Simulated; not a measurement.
# Ge4Te4, PBE: a self-consistent calculation at fixed positions

Program: an electronic-structure code (development build), plane waves with its own PAW datasets. The cell is a crystal's, with a point defect. It was generated, and needn't be a real material.

## Input

Lengths are in Å, energies in eV and positions fractional. Keys for the starting density, mixing and convergence are left out.

```yaml
crystal:
  lattice:
    - [7.55037, 0.011446, -0.010258]
    - [0.006096, 4.000709, 0.01003]
    - [-0.007932, 0.014561, 5.775906]
  atoms:
    - { symbol: Ge, position: [0.077913, 0.242376, 0.804387] }
    - { symbol: Ge, position: [0.430008, 0.750219, 0.316787] }
    - { symbol: Ge, position: [0.578177, 0.269698, 0.707473] }
    - { symbol: Te, position: [0.928051, 0.755919, 0.173185] }
    - { symbol: Te, position: [0.1784, 0.229933, 0.348898] }
    - { symbol: Ge, position: [0.342379, 0.76888, 0.895765] }
    - { symbol: Te, position: [0.657394, 0.244585, 0.121829] }
    - { symbol: Te, position: [0.831766, 0.753952, 0.606177] }
kpoints:
  mp_grid: { grid: [3, 5, 3], shift: [0.0, 0.0, 0.0] }
magnetization:
  spin_polarized: false
scf:
  occupations: { method: fermi_dirac }
  lower_state_search: "off"
hamiltonian:
  pseudopotentials: { kind: paw }
  xc: pbe
basis:
  ecutwfc: 420
```

## Result

- Free energy: -45095.9395 eV per cell, -5636.9924 eV per atom (its zero depends on the PAW datasets)
- Energy extrapolated to zero smearing: -45095.8908 eV per cell
- Valence electrons: 120
- k-points at the start of the run: 23
- Spin: not polarised

Electrons near each atom are the smooth valence density's integral over a sphere (radii in Å: Ge 1.40, Te 1.40). The spheres may overlap, only waves up to 11 Å⁻¹ are summed, and the values aren't ionic charges.

| Atom | Electrons |
|---|---|
| Ge 1 | 12.74 |
| Ge 2 | 12.93 |
| Ge 3 | 12.90 |
| Te 4 | 14.27 |
| Te 5 | 14.21 |
| Ge 6 | 12.74 |
| Te 7 | 14.25 |
| Te 8 | 14.19 |

Long-wave Fourier components of the smooth valence density, as its integral over the cell times exp(-iG·r), in electrons:

| h k l | d, Å | Re | Im |
|---|---|---|---|
| 1 0 0 | 7.550 | -0.50 | 1.50 |
| 0 0 1 | 5.776 | 3.16 | -4.02 |
| 1 0 -1 | 4.594 | 0.29 | -0.81 |
| 1 0 1 | 4.581 | -4.77 | -1.25 |
| 0 1 0 | 4.001 | 3.03 | 0.12 |
| 2 0 0 | 3.775 | 4.44 | -0.40 |
| 1 1 0 | 3.539 | 0.44 | -1.70 |
| 1 -1 0 | 3.531 | 3.06 | -3.07 |
| 0 1 1 | 3.297 | 10.8 | -3.08 |
| 0 1 -1 | 3.281 | -8.95 | -0.13 |
| 2 0 -1 | 3.164 | -4.08 | -3.01 |
| 2 0 1 | 3.156 | 8.47 | 0.03 |
| 1 1 1 | 3.022 | 16.7 | 2.43 |
| 1 -1 -1 | 3.020 | -18.8 | 0.02 |

This state isn't known to be the ground state.
